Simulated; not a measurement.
# TlBi, r2SCAN with spin-orbit coupling: a self-consistent calculation at fixed positions

Program: an electronic-structure code (development build), plane waves with its own PAW datasets. The cell is a known structure type with other elements put in, at an estimated volume. It was generated, and needn't be a real material.

## Input

Lengths are in Å, energies in eV and positions fractional. Keys for the starting density, mixing and convergence are left out.

```yaml
crystal:
  lattice:
    - [3.815917, 0.0, 0.0]
    - [0.0, 3.815917, 0.0]
    - [0.0, 0.0, 3.815917]
  atoms:
    - { symbol: Tl, position: [0.5, 0.5, 0.5] }
    - { symbol: Bi, position: [0.0, 0.0, 0.0] }
kpoints:
  mp_grid: { grid: [5, 5, 5], shift: [0.5, 0.5, 0.5] }
magnetization:
  noncollinear: true
  spin_orbit: true
scf:
  occupations: { method: cold, width: 0.0304 }
hamiltonian:
  pseudopotentials: { kind: paw_fr }
  xc: r2scan
basis:
  ecutwfc: 500
```

## Result

- Free energy: -23802.7567 eV per cell, -11901.3784 eV per atom (its zero depends on the PAW datasets)
- Energy extrapolated to zero smearing: -23802.7561 eV per cell
- Valence electrons: 28
- k-points at the start of the run: 10
- Spin: spinor wavefunctions, with every site's spin moment under 0.01 μB

Electrons near each atom are the smooth valence density's integral over a sphere (radii in Å: Tl 1.40, Bi 1.40). The spheres may overlap, only waves up to 11 Å⁻¹ are summed, and the values aren't ionic charges.

| Atom | Electrons |
|---|---|
| Tl 1 | 11.32 |
| Bi 2 | 12.88 |

Long-wave Fourier components of the smooth valence density, as its integral over the cell times exp(-iG·r), in electrons:

| h k l | d, Å | Re | Im |
|---|---|---|---|
| 0 0 1 | 3.816 | 1.26 | 0.00 |
| 0 1 0 | 3.816 | 1.26 | 0.00 |
| 1 0 0 | 3.816 | 1.26 | 0.00 |
| 0 1 1 | 2.698 | 13.1 | 0.00 |
| 0 1 -1 | 2.698 | 13.1 | 0.00 |
| 1 0 1 | 2.698 | 13.1 | 0.00 |
| 1 0 -1 | 2.698 | 13.1 | 0.00 |
| 1 1 0 | 2.698 | 13.1 | 0.00 |
| 1 -1 0 | 2.698 | 13.1 | 0.00 |
| 1 1 1 | 2.203 | 0.64 | 0.00 |
| 1 1 -1 | 2.203 | 0.64 | 0.00 |
| 1 -1 1 | 2.203 | 0.64 | 0.00 |
| 1 -1 -1 | 2.203 | 0.64 | 0.00 |
| 0 0 2 | 1.908 | 7.41 | 0.00 |

This state isn't known to be the ground state.
